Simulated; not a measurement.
# Sn4Zn4Ba2, r2SCAN: a self-consistent calculation at fixed positions

Program: an electronic-structure code (development build), plane waves with its own PAW datasets. The cell is strained, with displaced atoms. It was generated, and needn't be a real material.

## Input

Lengths are in Å, energies in eV and positions fractional. Keys for the starting density, mixing and convergence are left out.

```yaml
crystal:
  lattice:
    - [4.740589, -0.017807, 0.019005]
    - [-0.017807, 4.818021, 0.047056]
    - [0.045912, 0.113678, 11.459115]
  atoms:
    - { symbol: Sn, position: [0.022704, 0.491876, 0.869572] }
    - { symbol: Sn, position: [0.454175, 0.012439, 0.113272] }
    - { symbol: Zn, position: [0.028908, 0.512778, 0.605386] }
    - { symbol: Zn, position: [0.491456, 0.933906, 0.385832] }
    - { symbol: Ba, position: [0.98302, 0.510561, 0.260301] }
    - { symbol: Ba, position: [0.564118, 0.00082, 0.762656] }
    - { symbol: Sn, position: [0.023511, 0.960242, 0.507182] }
    - { symbol: Sn, position: [0.498768, 0.493339, 0.489975] }
    - { symbol: Zn, position: [0.012046, 0.023093, 0.00131] }
    - { symbol: Zn, position: [0.534562, 0.5017, 0.995809] }
kpoints:
  mp_grid: { grid: [4, 4, 2], shift: [0.0, 0.5, 0.5] }
magnetization:
  spin_polarized: false
scf:
  occupations: { method: fermi_dirac }
  lower_state_search: "off"
hamiltonian:
  pseudopotentials: { kind: paw }
  xc: r2scan
basis:
  ecutwfc: 500
```

## Result

- Free energy: -49389.3367 eV per cell, -4938.9337 eV per atom (its zero depends on the PAW datasets)
- Energy extrapolated to zero smearing: -49389.2945 eV per cell
- Valence electrons: 124
- k-points at the start of the run: 16
- Spin: not polarised

Electrons near each atom are the smooth valence density's integral over a sphere (radii in Å: Sn 1.40, Zn 1.40, Ba 1.40). The spheres may overlap, only waves up to 11 Å⁻¹ are summed, and the values aren't ionic charges.

| Atom | Electrons |
|---|---|
| Sn 1 | 12.31 |
| Sn 2 | 12.33 |
| Zn 3 | 11.38 |
| Zn 4 | 11.37 |
| Ba 5 | 7.35 |
| Ba 6 | 7.36 |
| Sn 7 | 12.38 |
| Sn 8 | 12.40 |
| Zn 9 | 11.26 |
| Zn 10 | 11.18 |

Long-wave Fourier components of the smooth valence density, as its integral over the cell times exp(-iG·r), in electrons:

| h k l | d, Å | Re | Im |
|---|---|---|---|
| 0 0 1 | 11.457 | -1.96 | 0.51 |
| 0 0 2 | 5.729 | 35.8 | 3.20 |
| 0 1 0 | 4.817 | -1.28 | 4.82 |
| 1 0 0 | 4.740 | 0.72 | -4.29 |
| 0 1 1 | 4.472 | 5.10 | -22.9 |
| 0 1 -1 | 4.410 | 0.52 | 6.50 |
| 1 0 1 | 4.393 | -3.00 | 18.6 |
| 1 0 -1 | 4.368 | 0.47 | -15.3 |
| 0 0 3 | 3.819 | -4.36 | -1.30 |
| 0 1 2 | 3.723 | -2.48 | -3.06 |
| 1 0 2 | 3.667 | -4.29 | -5.65 |
| 0 1 -2 | 3.652 | 3.67 | 5.00 |
| 1 0 -2 | 3.638 | 1.83 | -0.77 |
| 1 -1 0 | 3.392 | -7.26 | -1.56 |

This state isn't known to be the ground state.
